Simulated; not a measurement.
# Te2OsSc6, LDA: a self-consistent calculation at fixed positions

Program: an electronic-structure code (development build), plane waves with its own PAW datasets. The cell is disordered. It was generated, and needn't be a real material.

## Input

Lengths are in Å, energies in eV and positions fractional. Keys for the starting density, mixing and convergence are left out.

```yaml
crystal:
  lattice:
    - [5.508096, 0.816395, 0.271184]
    - [0.023083, 5.849245, 0.285544]
    - [-0.110759, -0.972039, 6.865818]
  atoms:
    - { symbol: Te, position: [0.915469, 0.718944, 0.685135], spin: 0.0 }
    - { symbol: Te, position: [0.828594, 0.086432, 0.950083], spin: 0.0 }
    - { symbol: Os, position: [0.421435, 0.000176, 0.132619], spin: 2.0 }
    - { symbol: Sc, position: [0.279749, 0.017078, 0.730588], spin: 0.0 }
    - { symbol: Sc, position: [0.188389, 0.590878, 0.04069], spin: 0.0 }
    - { symbol: Sc, position: [0.648243, 0.337468, 0.632705], spin: 0.0 }
    - { symbol: Sc, position: [0.170667, 0.354882, 0.418175], spin: 0.0 }
    - { symbol: Sc, position: [0.881057, 0.944867, 0.334045], spin: 0.0 }
    - { symbol: Sc, position: [0.687529, 0.487979, 0.221818], spin: 0.0 }
kpoints:
  mp_grid: { grid: [3, 3, 3], shift: [0.0, 0.0, 0.5] }
magnetization:
  spin_polarized: true
scf:
  occupations: { method: fermi_dirac, width: 0.0103 }
hamiltonian:
  pseudopotentials: { kind: paw }
  xc: lda
basis:
  ecutwfc: 420
```

## Result

- Free energy: -37305.7718 eV per cell, -4145.0858 eV per atom (its zero depends on the PAW datasets)
- Energy extrapolated to zero smearing: -37305.7705 eV per cell
- Valence electrons: 114
- k-points at the start of the run: 14
- Spin: collinear, with every site's spin moment under 0.01 μB

Electrons near each atom are the smooth valence density's integral over a sphere (radii in Å: Te 1.40, Os 1.40, Sc 1.40). The spheres may overlap, only waves up to 11 Å⁻¹ are summed, and the values aren't ionic charges.

| Atom | Electrons |
|---|---|
| Te 1 | 14.35 |
| Te 2 | 14.35 |
| Os 3 | 14.59 |
| Sc 4 | 9.51 |
| Sc 5 | 9.48 |
| Sc 6 | 9.57 |
| Sc 7 | 9.61 |
| Sc 8 | 9.60 |
| Sc 9 | 9.53 |

Long-wave Fourier components of the smooth valence density, as its integral over the cell times exp(-iG·r), in electrons:

| h k l | d, Å | Re | Im |
|---|---|---|---|
| 0 0 1 | 6.904 | 7.54 | -1.61 |
| 0 1 0 | 5.762 | 13.1 | -2.48 |
| 1 0 0 | 5.508 | 9.87 | 8.64 |
| 0 1 -1 | 4.645 | 17.0 | 0.19 |
| 1 0 1 | 4.362 | -9.84 | 7.27 |
| 1 1 0 | 4.329 | -1.76 | 11.5 |
| 1 0 -1 | 4.251 | -3.17 | -11.4 |
| 0 1 1 | 4.231 | 9.95 | 5.01 |
| 1 1 -1 | 3.754 | 12.4 | -3.28 |
| 1 -1 0 | 3.706 | -3.97 | -12.0 |
| 1 1 1 | 3.587 | 2.28 | 4.05 |
| 0 0 2 | 3.452 | -7.60 | -14.2 |
| 1 -1 1 | 3.378 | -2.93 | 11.1 |
| 1 -1 -1 | 3.163 | -29.0 | 11.2 |

This state isn't known to be the ground state.
